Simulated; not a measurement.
# Cl20Cd5Al10, a composed functional: a self-consistent calculation at fixed positions

Program: an electronic-structure code (development build), plane waves with its own PAW datasets. The cell is a slab in vacuum. It was generated, and needn't be a real material.

## Input

Lengths are in Å, energies in eV and positions fractional. Keys for the starting density, mixing and convergence are left out.

```yaml
crystal:
  lattice:
    - [5.79125, 0.0, 0.0]
    - [-0.045946, -5.847277, 0.0]
    - [0.0, 0.0, 45.30765309]
  atoms:
    - { symbol: Cl, position: [0.535981, 0.550278, 0.21724187] }
    - { symbol: Cl, position: [0.096622, 0.072248, 0.34843453] }
    - { symbol: Cl, position: [0.56058, 0.60032, 0.48128967] }
    - { symbol: Cl, position: [0.055667, 0.069992, 0.60733152] }
    - { symbol: Cl, position: [0.546142, 0.542799, 0.73501397] }
    - { symbol: Cl, position: [0.524354, 0.074709, 0.27977509] }
    - { symbol: Cl, position: [0.051353, 0.557917, 0.41051243] }
    - { symbol: Cl, position: [0.588935, 0.028883, 0.54383749] }
    - { symbol: Cl, position: [0.071891, 0.550747, 0.67060292] }
    - { symbol: Cl, position: [0.589965, 0.074066, 0.81239373] }
    - { symbol: Cl, position: [0.015924, 0.054218, 0.2184746] }
    - { symbol: Cl, position: [0.58887, 0.593386, 0.34688062] }
    - { symbol: Cl, position: [0.058431, 0.071301, 0.47574378] }
    - { symbol: Cl, position: [0.499586, 0.571361, 0.59951088] }
    - { symbol: Cl, position: [0.11044, 0.08163, 0.7392952] }
    - { symbol: Cl, position: [0.103449, 0.549018, 0.29032671] }
    - { symbol: Cl, position: [0.585553, 0.06253, 0.41081263] }
    - { symbol: Cl, position: [0.036167, 0.601769, 0.54745081] }
    - { symbol: Cl, position: [0.545239, 0.09086, 0.67531209] }
    - { symbol: Cl, position: [0.081802, 0.523629, 0.80062398] }
    - { symbol: Cd, position: [0.280305, 0.296537, 0.25287412] }
    - { symbol: Cd, position: [0.820995, 0.844135, 0.38288697] }
    - { symbol: Cd, position: [0.304984, 0.336785, 0.50864322] }
    - { symbol: Cd, position: [0.831552, 0.814451, 0.63416406] }
    - { symbol: Cd, position: [0.342396, 0.305472, 0.77260251] }
    - { symbol: Al, position: [0.332267, 0.806707, 0.18760628] }
    - { symbol: Al, position: [0.791294, 0.276452, 0.31477409] }
    - { symbol: Al, position: [0.320017, 0.814218, 0.44059878] }
    - { symbol: Al, position: [0.839085, 0.348612, 0.58002542] }
    - { symbol: Al, position: [0.319559, 0.830992, 0.70661748] }
    - { symbol: Al, position: [0.804311, 0.786592, 0.24979276] }
    - { symbol: Al, position: [0.314677, 0.259467, 0.3814535] }
    - { symbol: Al, position: [0.821669, 0.802664, 0.50973087] }
    - { symbol: Al, position: [0.30362, 0.287159, 0.64025926] }
    - { symbol: Al, position: [0.802466, 0.796959, 0.77641566] }
kpoints:
  mp_grid: { grid: [3, 3, 1], shift: [0.5, 0.5, 0.0] }
magnetization:
  spin_polarized: false
scf:
  occupations: { method: fermi_dirac }
  lower_state_search: "off"
hamiltonian:
  pseudopotentials: { kind: paw }
  xc: { exchange: r2scan, correlation: pbe }
efield:
  axis: 3
  dipole_correction: true
basis:
  ecutwfc: 500
```

## Result

- Free energy: -68426.8743 eV per cell, -1955.0536 eV per atom (its zero depends on the PAW datasets)
- Energy extrapolated to zero smearing: -68426.6330 eV per cell
- Valence electrons: 270
- k-points at the start of the run: 5
- Spin: not polarised

Electrons near each atom are the smooth valence density's integral over a sphere (radii in Å: Cl 1.28, Cd 1.40, Al 1.40). The spheres may overlap, only waves up to 11 Å⁻¹ are summed, and the values aren't ionic charges.

| Atom | Electrons |
|---|---|
| Cl 1 | 6.30 |
| Cl 2 | 6.32 |
| Cl 3 | 6.31 |
| Cl 4 | 6.38 |
| Cl 5 | 6.27 |
| Cl 6 | 6.35 |
| Cl 7 | 6.27 |
| Cl 8 | 6.21 |
| Cl 9 | 6.22 |
| Cl 10 | 6.19 |
| Cl 11 | 6.26 |
| Cl 12 | 6.22 |
| Cl 13 | 6.23 |
| Cl 14 | 6.21 |
| Cl 15 | 6.29 |
| Cl 16 | 6.25 |
| Cl 17 | 6.41 |
| Cl 18 | 6.27 |
| Cl 19 | 6.25 |
| Cl 20 | 6.28 |
| Cd 21 | 18.72 |
| Cd 22 | 18.74 |
| Cd 23 | 18.64 |
| Cd 24 | 18.65 |
| Cd 25 | 18.70 |
| Al 26 | 1.71 |
| Al 27 | 1.75 |
| Al 28 | 1.80 |
| Al 29 | 1.84 |
| Al 30 | 1.79 |
| Al 31 | 1.79 |
| Al 32 | 2.00 |
| Al 33 | 1.89 |
| Al 34 | 1.84 |
| Al 35 | 1.67 |

Long-wave Fourier components of the smooth valence density, as its integral over the cell times exp(-iG·r), in electrons:

| h k l | d, Å | Re | Im |
|---|---|---|---|
| 0 0 1 | 45.308 | -119 | 4.27 |
| 0 0 2 | 22.654 | -52.5 | 7.12 |
| 0 0 3 | 15.103 | 5.83 | 1.75 |
| 0 0 4 | 11.327 | 33.2 | -13.3 |
| 0 0 5 | 9.062 | 30.9 | -6.81 |
| 0 0 6 | 7.551 | -16.5 | 7.43 |
| 0 0 7 | 6.473 | -61.2 | 28.9 |
| 0 1 0 | 5.847 | -1.99 | -15.8 |
| 0 1 1 | 5.799 | -2.64 | -15.2 |
| 0 1 -1 | 5.799 | -4.40 | -6.02 |
| 1 0 0 | 5.791 | -4.64 | -21.1 |
| 1 0 1 | 5.744 | -7.90 | -11.0 |
| 1 0 -1 | 5.744 | -7.44 | -1.16 |
| 0 0 8 | 5.663 | 61.7 | -33.2 |

This state isn't known to be the ground state.
